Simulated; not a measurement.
# SCH4, r2SCAN: a self-consistent calculation at fixed positions

Program: an electronic-structure code (development build), plane waves with its own PAW datasets. The system is an isolated atom, molecule or cluster in a periodic box.

## Input

Lengths are in Å, energies in eV and positions fractional. Keys for the starting density, mixing and convergence are left out.

```yaml
crystal:
  lattice:
    - [14.242996, 0.0, 0.0]
    - [0.0, 13.243909, 0.0]
    - [0.0, 0.0, 13.924704]
  atoms:
    - { symbol: S, position: [0.504721904, 0.437650529, 0.416253276] }
    - { symbol: C, position: [0.521327569, 0.484687643, 0.53772542] }
    - { symbol: H, position: [0.40695117, 0.451161865, 0.418551974] }
    - { symbol: H, position: [0.505988203, 0.562349471, 0.538380867] }
    - { symbol: H, position: [0.59304883, 0.469410381, 0.557134345] }
    - { symbol: H, position: [0.468153238, 0.45503489, 0.583746724] }
kpoints:
  mp_grid: { grid: [1, 1, 1], shift: [0.0, 0.0, 0.0] }
magnetization:
  spin_polarized: false
scf:
  occupations: { method: fermi_dirac, width: 0.069 }
  lower_state_search: "off"
hamiltonian:
  pseudopotentials: { kind: paw }
  xc: r2scan
basis:
  ecutwfc: 500
```

## Result

- Free energy: -1221.7709 eV per cell, -203.6285 eV per atom (its zero depends on the PAW datasets)
- Energy extrapolated to zero smearing: -1221.7709 eV per cell
- Valence electrons: 14
- k-points at the start of the run: 1
- Spin: not polarised

Electrons near each atom are the smooth valence density's integral over a sphere (radii in Å: S 1.32, C 1.06, H 0.66). The spheres may overlap, only waves up to 11 Å⁻¹ are summed, and the values aren't ionic charges.

| Atom | Electrons |
|---|---|
| S 1 | 5.60 |
| C 2 | 4.59 |
| H 3 | 0.71 |
| H 4 | 0.93 |
| H 5 | 0.89 |
| H 6 | 0.91 |

Long-wave Fourier components of the smooth valence density, as its integral over the cell times exp(-iG·r), in electrons:

| h k l | d, Å | Re | Im |
|---|---|---|---|
| 1 0 0 | 14.243 | -13.3 | 0.58 |
| 0 0 1 | 13.925 | -12.3 | -1.51 |
| 0 1 0 | 13.244 | -12.9 | -2.99 |
| 1 0 1 | 9.957 | 11.3 | 0.86 |
| 1 0 -1 | 9.957 | 12.0 | -1.99 |
| 1 1 0 | 9.699 | 12.2 | 2.25 |
| 1 -1 0 | 9.699 | 12.2 | -3.38 |
| 0 1 1 | 9.597 | 10.3 | 3.73 |
| 0 1 -1 | 9.597 | 12.4 | 1.31 |
| 1 1 1 | 7.959 | -9.43 | -2.90 |
| 1 1 -1 | 7.959 | -12.1 | -0.73 |
| 1 -1 1 | 7.959 | -11.4 | 1.73 |
| 1 -1 -1 | 7.959 | -10.1 | 4.11 |
| 2 0 0 | 7.122 | 11.3 | -1.06 |

This state isn't known to be the ground state.
